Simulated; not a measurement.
# La4I2S4TlLiSiPd, PBE: a self-consistent calculation at fixed positions

Program: an electronic-structure code (development build), plane waves with its own PAW datasets. The cell is a stack of two films. It was generated, and needn't be a real material.

## Input

Lengths are in Å, energies in eV and positions fractional. Keys for the starting density, mixing and convergence are left out.

```yaml
crystal:
  lattice:
    - [4.441703, -0.015686, 0.054162]
    - [-2.207266, -3.833643, -0.094918]
    - [0.27385, 0.396057, 23.162363]
  atoms:
    - { symbol: La, position: [0.050714, 0.048649, 0.549602] }
    - { symbol: La, position: [0.031136, 0.046659, 0.167446] }
    - { symbol: La, position: [0.055347, 0.112274, 0.337363] }
    - { symbol: La, position: [0.119309, 0.141886, 0.726649] }
    - { symbol: I, position: [0.394867, 0.705636, 0.439349] }
    - { symbol: I, position: [0.724602, 0.3975, 0.052253] }
    - { symbol: S, position: [0.386969, 0.714301, 0.641803] }
    - { symbol: S, position: [0.731645, 0.410164, 0.251875] }
    - { symbol: S, position: [0.388996, 0.716104, 0.243184] }
    - { symbol: S, position: [0.678306, 0.374159, 0.630501] }
    - { symbol: Tl, position: [0.963051, 0.582332, 0.951076] }
    - { symbol: Li, position: [0.637267, 0.917691, 0.916935] }
    - { symbol: Si, position: [0.231559, 0.171015, 0.860773] }
    - { symbol: Pd, position: [0.924226, 0.561943, 0.818449] }
kpoints:
  mp_grid: { grid: [5, 5, 1], shift: [0.5, 0.0, 0.0] }
magnetization:
  spin_polarized: false
scf:
  occupations: { method: fermi_dirac }
  lower_state_search: "off"
hamiltonian:
  pseudopotentials: { kind: paw }
  xc: pbe
basis:
  ecutwfc: 420
```

## Result

- Free energy: -62900.7141 eV per cell, -4492.9081 eV per atom (its zero depends on the PAW datasets)
- Energy extrapolated to zero smearing: -62900.5559 eV per cell
- Valence electrons: 140
- k-points at the start of the run: 13
- Spin: not polarised

Electrons near each atom are the smooth valence density's integral over a sphere (radii in Å: La 1.40, I 1.40, S 1.32, Tl 1.40, Li 1.40, Si 1.40, Pd 1.40). The spheres may overlap, only waves up to 11 Å⁻¹ are summed, and the values aren't ionic charges.

| Atom | Electrons |
|---|---|
| La 1 | 8.14 |
| La 2 | 8.14 |
| La 3 | 8.15 |
| La 4 | 8.12 |
| I 5 | 15.11 |
| I 6 | 15.18 |
| S 7 | 5.28 |
| S 8 | 5.28 |
| S 9 | 5.29 |
| S 10 | 5.28 |
| Tl 11 | 11.44 |
| Li 12 | 2.76 |
| Si 13 | 3.02 |
| Pd 14 | 17.17 |

Long-wave Fourier components of the smooth valence density, as its integral over the cell times exp(-iG·r), in electrons:

| h k l | d, Å | Re | Im |
|---|---|---|---|
| 0 0 1 | 23.147 | 5.41 | 5.47 |
| 0 0 2 | 11.573 | -0.05 | 7.65 |
| 0 0 3 | 7.715 | -2.97 | -3.02 |
| 0 0 4 | 5.787 | 2.74 | -3.50 |
| 0 0 5 | 4.629 | 14.2 | -17.8 |
| 0 0 6 | 3.858 | -3.03 | 7.21 |
| 1 0 0 | 3.857 | 20.7 | 6.08 |
| 0 1 0 | 3.840 | -19.2 | 4.44 |
| 1 -1 0 | 3.832 | -8.20 | -11.4 |
| 0 1 -1 | 3.809 | -16.8 | 1.16 |
| 1 0 1 | 3.807 | 13.9 | 38.1 |
| 1 -1 1 | 3.804 | -1.55 | -35.6 |
| 1 0 -1 | 3.803 | 18.0 | 11.0 |
| 0 1 1 | 3.767 | -21.3 | -18.0 |

This state isn't known to be the ground state.
